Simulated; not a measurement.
# TeO2Tb2, PBE +U: a self-consistent calculation at fixed positions

Program: an electronic-structure code (development build), plane waves with its own PAW datasets. The cell is strained, with displaced atoms. It was generated, and needn't be a real material.

## Input

Lengths are in Å, energies in eV and positions fractional. Keys for the starting density, mixing and convergence are left out.

```yaml
crystal:
  lattice:
    - [0.004856, 3.937887, -0.000617]
    - [3.94343, 0.004856, 0.001924]
    - [1.971101, 1.972346, -6.203012]
  atoms:
    - { symbol: Te, position: [0.99058, 0.957224, 0.994883] }
    - { symbol: O, position: [0.312562, 0.774633, 0.466121] }
    - { symbol: O, position: [0.794092, 0.210014, 0.528863] }
    - { symbol: Tb, position: [0.308176, 0.343978, 0.309863], spin: 6, spin_axis: [0.28983, 0.29001, -0.91208] }
    - { symbol: Tb, position: [0.652369, 0.643446, 0.711565], spin: -6, spin_axis: [0.28983, 0.29001, -0.91208] }
kpoints:
  mp_grid: { grid: [5, 5, 3], shift: [0.0, 0.0, 0.5] }
magnetization:
  noncollinear: true
  spin_orbit: false
scf:
  occupations: { method: fermi_dirac }
hamiltonian:
  pseudopotentials: { kind: paw }
  xc: pbe
  hubbard:
    projectors: all-electron-ortho-atomic
    sites: [{ species: Tb, l: f, u: 7.65, j: 0.58 }]
basis:
  ecutwfc: 420
```

## Result

- Free energy: -28010.0857 eV per cell, -5602.0171 eV per atom (its zero depends on the PAW datasets)
- Energy extrapolated to zero smearing: -28010.0857 eV per cell
- Valence electrons: 66
- k-points at the start of the run: 75
- Spin: spinor wavefunctions
- Total spin moment of the cell: about (0.0, 0.0, 0.0) μB

Electrons near each atom are the smooth valence density's integral over a sphere (radii in Å: Te 1.40, O 0.95, Tb 1.40). The spheres may overlap, only waves up to 11 Å⁻¹ are summed, and the values aren't ionic charges. The spin moments are the program's own, under a smooth weight round each atom that overlaps its neighbours', so an atom can show some of a neighbour's spin and they needn't add up to the total.

| Atom | Electrons | Spin moment (x, y, z), μB |
|---|---|---|
| Te 1 | 14.27 | 0.00, 0.00, 0.00 |
| O 2 | 5.70 | 0.03, 0.03, -0.09 |
| O 3 | 5.73 | 0.01, 0.01, -0.02 |
| Tb 4 | 16.88 | 1.68, 1.68, -5.28 |
| Tb 5 | 16.70 | -1.68, -1.68, 5.29 |

Eigenvalues of the Hubbard occupation matrices (spin and orbital together):

- Tb 4 4f: 0.00 0.00 0.01 0.01 0.01 0.02 1.00 1.00 1.00 1.00 1.00 1.00 1.00 1.00
- Tb 5 4f: 0.00 0.00 0.01 0.01 0.01 0.01 1.00 1.00 1.00 1.00 1.00 1.00 1.00 1.00

Long-wave Fourier components of the smooth valence density, as its integral over the cell times exp(-iG·r), in electrons:

| h k l | d, Å | Re | Im |
|---|---|---|---|
| 0 0 1 | 6.204 | -7.24 | 0.93 |
| 0 1 0 | 3.759 | -2.76 | 2.50 |
| 0 1 1 | 3.757 | -5.04 | 3.81 |
| 1 0 1 | 3.754 | -8.73 | 0.45 |
| 1 0 0 | 3.753 | -1.76 | -0.72 |
| 0 0 2 | 3.102 | -0.77 | 3.52 |
| 0 1 -1 | 2.855 | 26.2 | 4.24 |
| 0 1 2 | 2.853 | 27.7 | 0.84 |
| 1 0 2 | 2.852 | 31.5 | 0.04 |
| 1 0 -1 | 2.851 | 32.5 | 3.59 |
| 1 1 1 | 2.790 | 21.2 | 7.48 |
| 1 -1 0 | 2.783 | 22.0 | 3.20 |
| 1 1 0 | 2.545 | 6.41 | -1.05 |
| 1 1 2 | 2.544 | 11.8 | 0.89 |

This state isn't known to be the ground state. An open f shell has many self-consistent states, and a run often ends in a higher one.
